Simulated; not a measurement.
# Hf4CuSi4, PBE: a self-consistent calculation at fixed positions

Program: an electronic-structure code (development build), plane waves with its own PAW datasets. The cell is strained, with displaced atoms. It was generated, and needn't be a real material.

## Input

Lengths are in Å, energies in eV and positions fractional. Keys for the starting density, mixing and convergence are left out.

```yaml
crystal:
  lattice:
    - [-0.000423, 3.715039, -0.038616]
    - [4.682996, -1.858066, 0.024902]
    - [-1.845337, 1.941517, -8.29101]
  atoms:
    - { symbol: Hf, position: [0.091473, 0.818561, 0.619006] }
    - { symbol: Hf, position: [0.866564, 0.150188, 0.360248] }
    - { symbol: Hf, position: [0.73815, 0.325617, 0.847153] }
    - { symbol: Hf, position: [0.26422, 0.647334, 0.153096] }
    - { symbol: Cu, position: [0.954998, 0.93851, 0.965937] }
    - { symbol: Si, position: [0.477175, 0.398488, 0.632774] }
    - { symbol: Si, position: [0.640562, 0.688808, 0.379551] }
    - { symbol: Si, position: [0.449422, 0.787679, 0.83337] }
    - { symbol: Si, position: [0.588165, 0.217573, 0.133557] }
kpoints:
  mp_grid: { grid: [5, 4, 2], shift: [0.0, 0.5, 0.5] }
magnetization:
  spin_polarized: false
scf:
  occupations: { method: fermi_dirac }
  lower_state_search: "off"
hamiltonian:
  pseudopotentials: { kind: paw }
  xc: pbe
basis:
  ecutwfc: 420
```

## Result

- Free energy: -72056.9220 eV per cell, -8006.3247 eV per atom (its zero depends on the PAW datasets)
- Energy extrapolated to zero smearing: -72056.8644 eV per cell
- Valence electrons: 139
- k-points at the start of the run: 20
- Spin: not polarised

Electrons near each atom are the smooth valence density's integral over a sphere (radii in Å: Hf 1.40, Cu 1.40, Si 1.40). The spheres may overlap, only waves up to 11 Å⁻¹ are summed, and the values aren't ionic charges.

| Atom | Electrons |
|---|---|
| Hf 1 | 24.24 |
| Hf 2 | 24.27 |
| Hf 3 | 24.25 |
| Hf 4 | 24.15 |
| Cu 5 | 19.20 |
| Si 6 | 3.92 |
| Si 7 | 4.01 |
| Si 8 | 4.25 |
| Si 9 | 3.83 |

Long-wave Fourier components of the smooth valence density, as its integral over the cell times exp(-iG·r), in electrons:

| h k l | d, Å | Re | Im |
|---|---|---|---|
| 0 0 1 | 8.268 | 11.5 | 2.26 |
| 0 1 0 | 4.569 | 12.7 | 7.29 |
| 0 1 -1 | 4.431 | -10.5 | -0.76 |
| 0 0 2 | 4.134 | -3.09 | 6.27 |
| 0 1 1 | 3.673 | -8.45 | 2.61 |
| 0 1 -2 | 3.466 | -36.4 | -2.74 |
| 1 -1 1 | 3.434 | 43.9 | 4.87 |
| 1 0 0 | 3.417 | 34.9 | 9.49 |
| 1 0 1 | 3.332 | -18.6 | 6.03 |
| 1 -1 0 | 3.298 | -20.1 | 0.87 |
| 1 -1 2 | 3.058 | 7.15 | -3.71 |
| 1 0 -1 | 3.009 | 5.41 | -1.20 |
| 1 0 2 | 2.842 | -41.5 | 4.07 |
| 1 -1 -1 | 2.792 | -38.8 | -0.95 |

This state isn't known to be the ground state.
